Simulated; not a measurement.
# CsIO3, PBE: a self-consistent calculation at fixed positions

Program: an electronic-structure code (development build), plane waves with its own PAW datasets. The cell is a slab in vacuum. It was generated, and needn't be a real material.

## Input

Lengths are in Å, energies in eV and positions fractional. Keys for the starting density, mixing and convergence are left out.

```yaml
crystal:
  lattice:
    - [4.427075, 0.0, 0.0]
    - [0.025362, 4.344994, 0.0]
    - [0.0, 0.0, 18.86397616]
  atoms:
    - { symbol: Cs, position: [0.317786, 0.305915, 0.55217854] }
    - { symbol: I, position: [0.792943, 0.798249, 0.42513514] }
    - { symbol: O, position: [0.383803, 0.809114, 0.4295975] }
    - { symbol: O, position: [0.796929, 0.39524, 0.42720581] }
    - { symbol: O, position: [0.8185, 0.764472, 0.57486486] }
kpoints:
  mp_grid: { grid: [4, 4, 1], shift: [0.5, 0.0, 0.0] }
magnetization:
  spin_polarized: false
scf:
  occupations: { method: fermi_dirac }
hamiltonian:
  pseudopotentials: { kind: paw }
  xc: pbe
basis:
  ecutwfc: 420
```

## Result

- Free energy: -14879.5879 eV per cell, -2975.9176 eV per atom (its zero depends on the PAW datasets)
- Energy extrapolated to zero smearing: -14879.5018 eV per cell
- Valence electrons: 44
- k-points at the start of the run: 8
- Spin: not polarised

Electrons near each atom are the smooth valence density's integral over a sphere (radii in Å: Cs 1.40, I 1.40, O 0.95). The spheres may overlap, only waves up to 11 Å⁻¹ are summed, and the values aren't ionic charges.

| Atom | Electrons |
|---|---|
| Cs 1 | 6.70 |
| I 2 | 15.73 |
| O 3 | 5.70 |
| O 4 | 5.77 |
| O 5 | 5.30 |

Long-wave Fourier components of the smooth valence density, as its integral over the cell times exp(-iG·r), in electrons:

| h k l | d, Å | Re | Im |
|---|---|---|---|
| 0 0 1 | 18.864 | -39.2 | -7.21 |
| 0 0 2 | 9.432 | 26.4 | 12.3 |
| 0 0 3 | 6.288 | -9.49 | -14.1 |
| 0 0 4 | 4.716 | -6.73 | 12.3 |
| 1 0 0 | 4.427 | 1.04 | 13.8 |
| 0 1 0 | 4.345 | 0.23 | 14.1 |
| 1 0 1 | 4.310 | 4.64 | -12.1 |
| 1 0 -1 | 4.310 | -6.20 | -11.8 |
| 0 1 1 | 4.234 | 4.98 | -13.3 |
| 0 1 -1 | 4.234 | -5.21 | -11.3 |
| 1 0 2 | 4.008 | -9.25 | 7.23 |
| 1 0 -2 | 4.008 | 9.44 | 6.79 |
| 0 1 2 | 3.946 | -9.01 | 9.04 |
| 0 1 -2 | 3.946 | 8.65 | 5.70 |

This state isn't known to be the ground state.
